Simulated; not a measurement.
# In4As4Zr2, a composed functional: a self-consistent calculation at fixed positions

Program: an electronic-structure code (development build), plane waves with its own PAW datasets. The cell is a known structure type with other elements put in, at an estimated volume. It was generated, and needn't be a real material.

## Input

Lengths are in Å, energies in eV and positions fractional. Keys for the starting density, mixing and convergence are left out.

```yaml
crystal:
  lattice:
    - [4.088617, 0.0, 0.0]
    - [-2.044308, 3.540849, 0.0]
    - [0.0, 0.0, 17.47139]
  atoms:
    - { symbol: In, position: [0.33333, 0.66667, 0.17198] }
    - { symbol: In, position: [0.66667, 0.33333, 0.67198] }
    - { symbol: In, position: [0.33333, 0.66667, 0.32802] }
    - { symbol: In, position: [0.66667, 0.33333, 0.82802] }
    - { symbol: As, position: [0.33333, 0.66667, 0.60362] }
    - { symbol: As, position: [0.66667, 0.33333, 0.10362] }
    - { symbol: As, position: [0.33333, 0.66667, 0.89638] }
    - { symbol: As, position: [0.66667, 0.33333, 0.39638] }
    - { symbol: Zr, position: [0.0, 0.0, 0.0] }
    - { symbol: Zr, position: [0.0, 0.0, 0.5] }
kpoints:
  mp_grid: { grid: [5, 5, 1], shift: [0.0, 0.0, 0.0] }
magnetization:
  spin_polarized: false
scf:
  occupations: { method: methfessel_paxton, width: 0.1398 }
  lower_state_search: "off"
hamiltonian:
  pseudopotentials: { kind: paw }
  xc: { exchange: slater, correlation: lda }
basis:
  ecutwfc: 420
```

## Result

- Free energy: -49079.7164 eV per cell, -4907.9716 eV per atom (its zero depends on the PAW datasets)
- Energy extrapolated to zero smearing: -49079.7193 eV per cell
- Valence electrons: 136
- k-points at the start of the run: 5
- Spin: not polarised

Electrons near each atom are the smooth valence density's integral over a sphere (radii in Å: In 1.40, As 1.40, Zr 1.40). The spheres may overlap, only waves up to 11 Å⁻¹ are summed, and the values aren't ionic charges.

| Atom | Electrons |
|---|---|
| In 1 | 11.58 |
| In 2 | 11.58 |
| In 3 | 11.58 |
| In 4 | 11.58 |
| As 5 | 14.20 |
| As 6 | 14.20 |
| As 7 | 14.20 |
| As 8 | 14.20 |
| Zr 9 | 9.81 |
| Zr 10 | 9.81 |

Long-wave Fourier components of the smooth valence density, as its integral over the cell times exp(-iG·r), in electrons:

| h k l | d, Å | Re | Im |
|---|---|---|---|
| 0 0 2 | 8.736 | 10.0 | 0.00 |
| 0 0 4 | 4.368 | -40.4 | 0.00 |
| 0 1 0 | 3.541 | -25.6 | 0.00 |
| 1 0 0 | 3.541 | -25.6 | 0.00 |
| 1 -1 0 | 3.541 | -25.6 | 0.00 |
| 0 1 1 | 3.470 | 2.81 | 0.00 |
| 0 1 -1 | 3.470 | -2.81 | 0.00 |
| 1 0 1 | 3.470 | -2.81 | 0.00 |
| 1 0 -1 | 3.470 | 2.81 | 0.00 |
| 1 -1 1 | 3.470 | 2.81 | 0.00 |
| 1 -1 -1 | 3.470 | -2.81 | 0.00 |
| 0 1 2 | 3.281 | 16.4 | 0.00 |
| 0 1 -2 | 3.281 | 16.4 | 0.00 |
| 1 0 2 | 3.281 | 16.4 | 0.00 |

This state isn't known to be the ground state.
